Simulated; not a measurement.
# UO2, r2SCAN: a self-consistent calculation at fixed positions

Program: an electronic-structure code (development build), plane waves with its own PAW datasets. The cell is a known structure type with other elements put in, at an estimated volume. It was generated, and needn't be a real material.

## Input

Lengths are in Å, energies in eV and positions fractional. Keys for the starting density, mixing and convergence are left out.

```yaml
crystal:
  lattice:
    - [0.0, 2.76338053, 2.76338053]
    - [2.76338053, 0.0, 2.76338053]
    - [2.76338053, 2.76338053, 0.0]
  atoms:
    - { symbol: U, position: [0.0, 0.0, 0.0], spin: 2.0 }
    - { symbol: O, position: [0.25, 0.25, 0.25] }
    - { symbol: O, position: [0.75, 0.75, 0.75] }
kpoints:
  mp_grid: { grid: [6, 6, 6], shift: [0.0, 0.0, 0.0] }
magnetization:
  spin_polarized: true
scf:
  occupations: { method: fermi_dirac }
hamiltonian:
  pseudopotentials: { kind: paw }
  xc: r2scan
basis:
  ecutwfc: 500
```

## Result

- Free energy: -15242.0107 eV per cell, -5080.6702 eV per atom (its zero depends on the PAW datasets)
- Energy extrapolated to zero smearing: -15241.9753 eV per cell
- Valence electrons: 26
- k-points at the start of the run: 112 (the crystal's symmetry wasn't imposed)
- Spin: collinear
- Total spin moment of the cell: about 2.0 μB

Electrons near each atom are the smooth valence density's integral over a sphere (radii in Å: U 1.40, O 0.95). The spheres may overlap, only waves up to 11 Å⁻¹ are summed, and the values aren't ionic charges. The spin moments are the program's own, from other spheres that don't overlap.

| Atom | Electrons | Spin moment, μB |
|---|---|---|
| U 1 | 10.85 | 1.76 |
| O 2 | 5.75 | -0.04 |
| O 3 | 5.75 | -0.04 |

Long-wave Fourier components of the smooth valence density, as the integral over the cell of the density times exp(-iG·r), in electrons:

| h k l | d, Å | Re | Im |
|---|---|---|---|
| 0 0 1 | 3.191 | 6.08 | 0.00 |
| 0 1 0 | 3.191 | 6.08 | 0.00 |
| 1 0 0 | 3.191 | 6.08 | 0.00 |
| 1 1 1 | 3.191 | 6.08 | 0.00 |
| 0 1 1 | 2.763 | -3.84 | 0.00 |
| 1 0 1 | 2.763 | -3.83 | 0.00 |
| 1 1 0 | 2.763 | -3.89 | 0.00 |
| 1 2 1 | 1.954 | 7.81 | 0.00 |
| 2 1 1 | 1.954 | 7.80 | 0.00 |
| 0 1 -1 | 1.954 | 7.80 | 0.00 |
| 1 0 -1 | 1.954 | 7.81 | 0.00 |
| 1 1 2 | 1.954 | 7.79 | 0.00 |
| 1 -1 0 | 1.954 | 7.79 | 0.00 |
| 0 1 2 | 1.666 | 0.85 | 0.00 |

This state isn't known to be the ground state. An open f shell has many self-consistent states, and a run often ends in a higher one.
